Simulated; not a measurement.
# Os2O10, PBE: a self-consistent calculation at fixed positions

Program: an electronic-structure code (development build), plane waves with its own PAW datasets. The cell is a known structure type with other elements put in, then strained and with its atoms displaced. It was generated, and needn't be a real material.

## Input

Lengths are in Å, energies in eV and positions fractional. Keys for the starting density, mixing and convergence are left out.

```yaml
crystal:
  lattice:
    - [2.458313, 3.71787, 0.003798]
    - [2.416594, -3.690446, -0.015274]
    - [0.014109, -0.015414, -6.025061]
  atoms:
    - { symbol: Os, position: [0.969301, 0.006595, 0.016054] }
    - { symbol: Os, position: [0.996601, 0.975029, 0.509229] }
    - { symbol: O, position: [0.240691, 0.725867, 0.959458] }
    - { symbol: O, position: [0.76929, 0.242406, 0.489102] }
    - { symbol: O, position: [0.752337, 0.287931, 0.000172] }
    - { symbol: O, position: [0.24755, 0.777683, 0.515685] }
    - { symbol: O, position: [0.36883, 0.664586, 0.746823] }
    - { symbol: O, position: [0.643551, 0.363439, 0.250223] }
    - { symbol: O, position: [0.694338, 0.742808, 0.770209] }
    - { symbol: O, position: [0.297815, 0.226075, 0.265113] }
    - { symbol: O, position: [0.744646, 0.695656, 0.267093] }
    - { symbol: O, position: [0.196866, 0.252893, 0.73963] }
kpoints:
  mp_grid: { grid: [5, 5, 3], shift: [0.5, 0.0, 0.5] }
magnetization:
  spin_polarized: false
scf:
  occupations: { method: fermi_dirac }
  lower_state_search: "off"
hamiltonian:
  pseudopotentials: { kind: paw }
  xc: pbe
basis:
  ecutwfc: 420
```

## Result

- Free energy: -28409.5579 eV per cell, -2367.4632 eV per atom (its zero depends on the PAW datasets)
- Energy extrapolated to zero smearing: -28409.4602 eV per cell
- Valence electrons: 92
- k-points at the start of the run: 38
- Spin: not polarised

Electrons near each atom are the smooth valence density's integral over a sphere (radii in Å: Os 1.40, O 0.95). The spheres may overlap, only waves up to 11 Å⁻¹ are summed, and the values aren't ionic charges.

| Atom | Electrons |
|---|---|
| Os 1 | 15.46 |
| Os 2 | 16.61 |
| O 3 | 5.66 |
| O 4 | 5.70 |
| O 5 | 5.63 |
| O 6 | 5.88 |
| O 7 | 5.88 |
| O 8 | 5.93 |
| O 9 | 5.93 |
| O 10 | 5.86 |
| O 11 | 5.99 |
| O 12 | 5.81 |

Long-wave Fourier components of the smooth valence density, as its integral over the cell times exp(-iG·r), in electrons:

| h k l | d, Å | Re | Im |
|---|---|---|---|
| 0 0 1 | 6.025 | -1.03 | 1.05 |
| 1 0 0 | 4.093 | 15.7 | 2.79 |
| 0 1 0 | 4.051 | 14.9 | 1.31 |
| 1 -1 0 | 3.704 | 17.5 | -0.18 |
| 1 0 1 | 3.388 | 8.42 | 3.54 |
| 1 0 -1 | 3.384 | -9.59 | 1.85 |
| 0 1 1 | 3.372 | -11.6 | -0.56 |
| 0 1 -1 | 3.351 | 6.52 | -1.74 |
| 1 -1 -1 | 3.163 | 13.2 | 5.02 |
| 1 -1 1 | 3.148 | -14.2 | 1.47 |
| 0 0 2 | 3.013 | 9.42 | 1.13 |
| 1 1 0 | 2.437 | 21.2 | -2.97 |
| 1 0 2 | 2.428 | 19.3 | -0.73 |
| 0 1 2 | 2.425 | 16.2 | -2.34 |

This state isn't known to be the ground state.
